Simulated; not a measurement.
# O2HgCs2, revPBE: a self-consistent calculation at fixed positions

Program: an electronic-structure code (development build), plane waves with its own PAW datasets. The cell is strained, with displaced atoms. It was generated, and needn't be a real material.

## Input

Lengths are in Å, energies in eV and positions fractional. Keys for the starting density, mixing and convergence are left out.

```yaml
crystal:
  lattice:
    - [0.052202, 4.299489, -0.061814]
    - [4.416548, 0.052202, 0.010052]
    - [2.217611, 2.278939, -7.344906]
  atoms:
    - { symbol: O, position: [0.165014, 0.125969, 0.733696] }
    - { symbol: O, position: [0.911296, 0.904002, 0.253086] }
    - { symbol: Hg, position: [0.962435, 0.969898, 0.987558] }
    - { symbol: Cs, position: [0.320828, 0.420933, 0.296241] }
    - { symbol: Cs, position: [0.67592, 0.703271, 0.679159] }
kpoints:
  mp_grid: { grid: [5, 4, 3], shift: [0.0, 0.0, 0.0] }
magnetization:
  spin_polarized: false
scf:
  occupations: { method: fermi_dirac }
  lower_state_search: "off"
hamiltonian:
  pseudopotentials: { kind: paw }
  xc: revpbe
basis:
  ecutwfc: 420
```

## Result

- Free energy: -26316.0103 eV per cell, -5263.2021 eV per atom (its zero depends on the PAW datasets)
- Energy extrapolated to zero smearing: -26316.0103 eV per cell
- Valence electrons: 50
- k-points at the start of the run: 31
- Spin: not polarised

Electrons near each atom are the smooth valence density's integral over a sphere (radii in Å: O 0.95, Hg 1.40, Cs 1.40). The spheres may overlap, only waves up to 11 Å⁻¹ are summed, and the values aren't ionic charges.

| Atom | Electrons |
|---|---|
| O 1 | 5.64 |
| O 2 | 5.57 |
| Hg 3 | 19.00 |
| Cs 4 | 6.73 |
| Cs 5 | 6.73 |

Long-wave Fourier components of the smooth valence density, as the integral over the cell of the density times exp(-iG·r), in electrons:

| h k l | d, Å | Re | Im |
|---|---|---|---|
| 0 0 1 | 7.317 | 12.2 | 0.95 |
| 0 1 0 | 4.233 | 17.6 | 4.56 |
| 0 1 1 | 4.221 | 16.6 | 5.27 |
| 1 0 1 | 4.155 | 15.0 | 2.78 |
| 1 0 0 | 4.092 | 17.8 | 1.80 |
| 0 0 2 | 3.658 | -2.33 | 0.39 |
| 0 1 -1 | 3.282 | 12.7 | -0.60 |
| 1 0 2 | 3.271 | 11.3 | 7.32 |
| 0 1 2 | 3.265 | 11.2 | 3.01 |
| 1 0 -1 | 3.180 | 12.7 | 3.59 |
| 1 1 1 | 3.117 | 26.2 | 1.65 |
| 1 -1 0 | 3.043 | 27.1 | 1.61 |
| 1 1 2 | 2.886 | 6.64 | 7.41 |
| 1 1 0 | 2.850 | 9.26 | 5.53 |

This state isn't known to be the ground state.
